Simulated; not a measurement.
# I2Am2O2, r2SCAN: a self-consistent calculation at fixed positions

Program: an electronic-structure code (development build), plane waves with its own PAW datasets. The cell matches entry 4031506 of the Crystallography Open Database, at 1.048 times its volume per atom.

## Input

Lengths are in Å, energies in eV and positions fractional. Keys for the starting density, mixing and convergence are left out.

```yaml
crystal:
  lattice:
    - [4.073995, 0.0, 0.0]
    - [0.0, 4.073995, 0.0]
    - [0.0, 0.0, 9.348555]
  atoms:
    - { symbol: I, position: [0.25, 0.25, 0.649] }
    - { symbol: I, position: [0.75, 0.75, 0.351] }
    - { symbol: Am, position: [0.25, 0.25, 0.206] }
    - { symbol: Am, position: [0.75, 0.75, 0.794] }
    - { symbol: O, position: [0.75, 0.25, 0.0] }
    - { symbol: O, position: [0.25, 0.75, 0.0] }
kpoints:
  mp_grid: { grid: [5, 5, 2], shift: [0.5, 0.5, 0.5] }
magnetization:
  spin_polarized: false
scf:
  occupations: { method: fermi_dirac }
  lower_state_search: standard
hamiltonian:
  pseudopotentials: { kind: paw }
  xc: r2scan
basis:
  ecutwfc: 500
```

## Result

- Free energy: -47429.5424 eV per cell, -7904.9237 eV per atom (its zero depends on the PAW datasets)
- Energy extrapolated to zero smearing: -47429.4322 eV per cell
- Valence electrons: 80
- k-points at the start of the run: 25 (the crystal's symmetry wasn't imposed)
- Spin: not polarised

Electrons near each atom are the smooth valence density's integral over a sphere (radii in Å: I 1.40, Am 1.40, O 0.95). The spheres may overlap, only waves up to 11 Å⁻¹ are summed, and the values aren't ionic charges.

| Atom | Electrons |
|---|---|
| I 1 | 15.21 |
| I 2 | 15.21 |
| Am 3 | 14.15 |
| Am 4 | 14.15 |
| O 5 | 5.42 |
| O 6 | 5.42 |

Long-wave Fourier components of the smooth valence density, as the integral over the cell of the density times exp(-iG·r), in electrons:

| h k l | d, Å | Re | Im |
|---|---|---|---|
| 0 0 1 | 9.349 | 1.50 | 0.00 |
| 0 0 2 | 4.674 | -17.7 | 0.00 |
| 0 1 1 | 3.735 | -1.06 | 0.00 |
| 0 1 -1 | 3.735 | 1.06 | 0.00 |
| 1 0 1 | 3.735 | -1.06 | 0.00 |
| 1 0 -1 | 3.735 | 1.06 | 0.00 |
| 0 0 3 | 3.116 | 16.0 | 0.00 |
| 0 1 2 | 3.071 | -28.8 | 0.00 |
| 0 1 -2 | 3.071 | 28.8 | 0.00 |
| 1 0 2 | 3.071 | -28.8 | 0.00 |
| 1 0 -2 | 3.071 | 28.9 | 0.00 |
| 1 1 0 | 2.881 | -27.3 | 0.01 |
| 1 -1 0 | 2.881 | 27.3 | 0.01 |
| 1 1 1 | 2.753 | 15.3 | 0.01 |

This state isn't known to be the ground state.
